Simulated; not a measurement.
# Zr, a composed functional: a self-consistent calculation at fixed positions

Program: an electronic-structure code (development build), plane waves with its own PAW datasets. The cell is a known structure type with other elements put in, at an estimated volume. It was generated, and needn't be a real material.

## Input

Lengths are in Å, energies in eV and positions fractional. Keys for the starting density, mixing and convergence are left out.

```yaml
crystal:
  lattice:
    - [0.0, 2.110731, 2.110731]
    - [2.110731, 0.0, 2.110731]
    - [2.110731, 2.110731, 0.0]
  atoms:
    - { symbol: Zr, position: [0.0, 0.0, 0.0] }
kpoints:
  mp_grid: { grid: [5, 5, 5], shift: [0, 0, 0] }
magnetization:
  spin_polarized: false
scf:
  occupations: { method: gaussian, width: 0.0108 }
hamiltonian:
  pseudopotentials: { kind: paw }
  xc: { exchange: pbe, correlation: pbe, exx: { coeff: 0.409 } }
basis:
  ecutwfc: 420
```

## Result

The hybrid ran on the mesh above. Its free energy and density were then corrected to a 7×7×7 mesh, by adding the change that a PBE run showed between the two meshes.

- Free energy: -4186.4111 eV per cell, -4186.4111 eV per atom (its zero depends on the PAW datasets)
- Valence electrons: 12
- k-points at the start of the run: 10
- Spin: not polarised

Electrons near each atom are the smooth valence density's integral over a sphere (radii in Å: Zr 1.40). The spheres may overlap, only waves up to 11 Å⁻¹ are summed, and the values aren't ionic charges.

| Atom | Electrons |
|---|---|
| Zr 1 | 10.38 |

Long-wave Fourier components of the smooth valence density, as its integral over the cell times exp(-iG·r), in electrons:

| h k l | d, Å | Re | Im |
|---|---|---|---|
| 0 0 1 | 2.437 | 4.40 | 0.00 |
| 0 1 0 | 2.437 | 4.40 | 0.00 |
| 1 0 0 | 2.437 | 4.40 | 0.00 |
| 1 1 1 | 2.437 | 4.40 | 0.00 |
| 0 1 1 | 2.111 | 3.51 | 0.00 |
| 1 0 1 | 2.111 | 3.51 | 0.00 |
| 1 1 0 | 2.111 | 3.51 | 0.00 |
| 0 1 -1 | 1.492 | 1.43 | 0.00 |
| 1 0 -1 | 1.492 | 1.43 | 0.00 |
| 1 1 2 | 1.492 | 1.43 | 0.00 |
| 1 -1 0 | 1.492 | 1.43 | 0.00 |
| 1 2 1 | 1.492 | 1.43 | 0.00 |
| 2 1 1 | 1.492 | 1.43 | 0.00 |
| 0 1 2 | 1.273 | 0.57 | 0.00 |

A later search on this cell and these settings reached a state 44 meV per atom lower, so the state above isn't the ground state.
